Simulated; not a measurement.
# Bi4Se4Te2, r2SCAN: a self-consistent calculation at fixed positions

Program: an electronic-structure code (development build), plane waves with its own PAW datasets. The cell is a crystal's, with a point defect. It was generated, and needn't be a real material.

## Input

Lengths are in Å, energies in eV and positions fractional. Keys for the starting density, mixing and convergence are left out.

```yaml
crystal:
  lattice:
    - [6.272709, 3.590212, -0.033652]
    - [-2.10028, 3.606453, -0.023841]
    - [2.079513, 1.126244, 9.80226]
  atoms:
    - { symbol: Bi, position: [0.113662, 0.509271, 0.183718] }
    - { symbol: Bi, position: [0.573212, 0.067931, 0.156304] }
    - { symbol: Bi, position: [0.372862, 0.99417, 0.793705] }
    - { symbol: Bi, position: [0.866269, 0.515874, 0.828062] }
    - { symbol: Se, position: [0.297955, 0.459592, 0.660533] }
    - { symbol: Te, position: [0.794607, 0.084935, 0.599704] }
    - { symbol: Se, position: [0.202603, 0.96439, 0.359232] }
    - { symbol: Se, position: [0.691153, 0.542622, 0.379553] }
    - { symbol: Se, position: [0.97803, 0.025459, 0.998341] }
    - { symbol: Te, position: [0.475437, 0.55643, 0.982353] }
kpoints:
  mp_grid: { grid: [3, 4, 2], shift: [0.5, 0.0, 0.0] }
magnetization:
  spin_polarized: false
scf:
  occupations: { method: fermi_dirac, width: 0.0662 }
  lower_state_search: "off"
hamiltonian:
  pseudopotentials: { kind: paw }
  xc: r2scan
total_charge: 1
basis:
  ecutwfc: 500
```

## Result

- Free energy: -85555.6620 eV per cell, -8555.5662 eV per atom (its zero depends on the PAW datasets)
- Energy extrapolated to zero smearing: -85555.6244 eV per cell
- Valence electrons: 155
- k-points at the start of the run: 14
- Spin: not polarised

Electrons near each atom are the smooth valence density's integral over a sphere (radii in Å: Bi 1.40, Se 1.40, Te 1.40). The spheres may overlap, only waves up to 11 Å⁻¹ are summed, and the values aren't ionic charges.

| Atom | Electrons |
|---|---|
| Bi 1 | 12.63 |
| Bi 2 | 12.66 |
| Bi 3 | 12.83 |
| Bi 4 | 12.67 |
| Se 5 | 15.01 |
| Te 6 | 13.88 |
| Se 7 | 14.81 |
| Se 8 | 14.66 |
| Se 9 | 14.98 |
| Te 10 | 14.29 |

Long-wave Fourier components of the smooth valence density, as its integral over the cell times exp(-iG·r), in electrons:

| h k l | d, Å | Re | Im |
|---|---|---|---|
| 0 0 1 | 9.813 | 12.5 | 2.57 |
| 1 0 0 | 7.034 | -3.10 | -3.25 |
| 1 0 1 | 6.463 | 0.40 | -5.70 |
| 1 0 -1 | 5.181 | 0.13 | 0.13 |
| 0 0 2 | 4.906 | -5.71 | 2.24 |
| 1 0 2 | 4.544 | 0.47 | 19.3 |
| 0 1 0 | 4.173 | -1.43 | -3.20 |
| 0 1 -1 | 3.856 | -5.41 | 7.04 |
| 0 1 1 | 3.825 | 6.53 | -1.88 |
| 1 0 -2 | 3.650 | 6.67 | 13.9 |
| 1 -1 0 | 3.596 | 3.91 | -0.12 |
| 2 0 1 | 3.583 | -1.46 | 1.86 |
| 1 1 0 | 3.582 | 12.6 | -4.84 |
| 1 -1 1 | 3.525 | -11.7 | 9.13 |

This state isn't known to be the ground state.
